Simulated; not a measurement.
# V, HSE06: a self-consistent calculation at fixed positions

Program: an electronic-structure code (development build), plane waves with its own PAW datasets. The cell is a known structure type with other elements put in, at an estimated volume. It was generated, and needn't be a real material.

## Input

Lengths are in Å, energies in eV and positions fractional. Keys for the starting density, mixing and convergence are left out.

```yaml
crystal:
  lattice:
    - [0.0, 1.865488, 1.865488]
    - [1.865488, 0.0, 1.865488]
    - [1.865488, 1.865488, 0.0]
  atoms:
    - { symbol: V, position: [0.0, 0.0, 0.0], spin: 2.0 }
kpoints:
  mp_grid: { grid: [8, 8, 8], shift: [0, 0, 0] }
magnetization:
  spin_polarized: true
scf:
  occupations: { method: fermi_dirac }
hamiltonian:
  pseudopotentials: { kind: paw }
  xc: hse06
basis:
  ecutwfc: 420
```

## Result

- Free energy: -2910.6173 eV per cell, -2910.6173 eV per atom (its zero depends on the PAW datasets)
- Energy extrapolated to zero smearing: -2910.5984 eV per cell
- Valence electrons: 13
- k-points at the start of the run: 29
- Spin: collinear, with every site's spin moment under 0.01 μB

Electrons near each atom are the smooth valence density's integral over a sphere (radii in Å: V 1.40). The spheres may overlap, only waves up to 11 Å⁻¹ are summed, and the values aren't ionic charges.

| Atom | Electrons |
|---|---|
| V 1 | 12.59 |

Long-wave Fourier components of the smooth valence density, as its integral over the cell times exp(-iG·r), in electrons:

| h k l | d, Å | Re | Im |
|---|---|---|---|
| 0 1 0 | 2.154 | 6.09 | 0.00 |
| 1 0 0 | 2.154 | 6.09 | 0.00 |
| 1 1 1 | 2.154 | 6.09 | 0.00 |
| 0 0 1 | 2.154 | 6.09 | 0.00 |
| 0 1 1 | 1.865 | 5.12 | 0.00 |
| 1 0 1 | 1.865 | 5.12 | 0.00 |
| 1 1 0 | 1.865 | 5.12 | 0.00 |
| 1 1 2 | 1.319 | 2.90 | 0.00 |
| 1 -1 0 | 1.319 | 2.90 | 0.00 |
| 0 1 -1 | 1.319 | 2.90 | 0.00 |
| 1 0 -1 | 1.319 | 2.90 | 0.00 |
| 1 2 1 | 1.319 | 2.90 | 0.00 |
| 2 1 1 | 1.319 | 2.90 | 0.00 |
| 0 1 2 | 1.125 | 1.81 | 0.00 |

This state isn't known to be the ground state.
